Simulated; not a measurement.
# N8C4Ge2, LDA: a self-consistent calculation at fixed positions

Program: an electronic-structure code (development build), plane waves with its own PAW datasets. The cell is a known structure type with other elements put in, at an estimated volume. It was generated, and needn't be a real material.

## Input

Lengths are in Å, energies in eV and positions fractional. Keys for the starting density, mixing and convergence are left out.

```yaml
crystal:
  lattice:
    - [6.232388, 0.0, 0.0]
    - [0.0, 6.232388, 0.0]
    - [0.0, 0.0, 6.232388]
  atoms:
    - { symbol: "N", position: [0.103, 0.103, 0.103] }
    - { symbol: "N", position: [0.897, 0.603, 0.603] }
    - { symbol: "N", position: [0.397, 0.397, 0.103] }
    - { symbol: "N", position: [0.603, 0.897, 0.603] }
    - { symbol: "N", position: [0.103, 0.397, 0.397] }
    - { symbol: "N", position: [0.897, 0.897, 0.897] }
    - { symbol: "N", position: [0.397, 0.103, 0.397] }
    - { symbol: "N", position: [0.603, 0.603, 0.897] }
    - { symbol: C, position: [0.0, 0.0, 0.0] }
    - { symbol: C, position: [0.0, 0.5, 0.5] }
    - { symbol: C, position: [0.5, 0.5, 0.0] }
    - { symbol: C, position: [0.5, 0.0, 0.5] }
    - { symbol: Ge, position: [0.25, 0.25, 0.25] }
    - { symbol: Ge, position: [0.75, 0.75, 0.75] }
kpoints:
  mp_grid: { grid: [3, 3, 3], shift: [0.5, 0.5, 0.5] }
magnetization:
  spin_polarized: false
scf:
  occupations: { method: fermi_dirac }
  lower_state_search: "off"
hamiltonian:
  pseudopotentials: { kind: paw }
  xc: lda
basis:
  ecutwfc: 420
```

## Result

- Free energy: -12380.5680 eV per cell, -884.3263 eV per atom (its zero depends on the PAW datasets)
- Energy extrapolated to zero smearing: -12380.5680 eV per cell
- Valence electrons: 84
- k-points at the start of the run: 4
- Spin: not polarised

Electrons near each atom are the smooth valence density's integral over a sphere (radii in Å: N 1.02, C 1.06, Ge 1.40). The spheres may overlap, only waves up to 11 Å⁻¹ are summed, and the values aren't ionic charges.

| Atom | Electrons |
|---|---|
| N 1 | 5.96 |
| N 2 | 5.96 |
| N 3 | 5.96 |
| N 4 | 5.96 |
| N 5 | 5.96 |
| N 6 | 5.96 |
| N 7 | 5.96 |
| N 8 | 5.96 |
| C 9 | 6.14 |
| C 10 | 6.14 |
| C 11 | 6.14 |
| C 12 | 6.14 |
| Ge 13 | 17.05 |
| Ge 14 | 17.05 |

Long-wave Fourier components of the smooth valence density, as its integral over the cell times exp(-iG·r), in electrons:

| h k l | d, Å | Re | Im |
|---|---|---|---|
| 0 1 1 | 4.407 | -35.0 | 0.00 |
| 0 1 -1 | 4.407 | 35.0 | 0.00 |
| 1 0 1 | 4.407 | -35.0 | 0.00 |
| 1 0 -1 | 4.407 | 35.0 | 0.00 |
| 1 1 0 | 4.407 | -35.0 | 0.00 |
| 1 -1 0 | 4.407 | 35.0 | 0.00 |
| 1 1 1 | 3.598 | 26.2 | 0.00 |
| 1 1 -1 | 3.598 | 26.2 | 0.00 |
| 1 -1 1 | 3.598 | 26.2 | 0.00 |
| 1 -1 -1 | 3.598 | 26.2 | 0.00 |
| 0 0 2 | 3.116 | -2.65 | 0.00 |
| 0 2 0 | 3.116 | -2.65 | 0.00 |
| 2 0 0 | 3.116 | -2.65 | 0.00 |
| 1 1 2 | 2.544 | 14.9 | 0.00 |

This state isn't known to be the ground state.
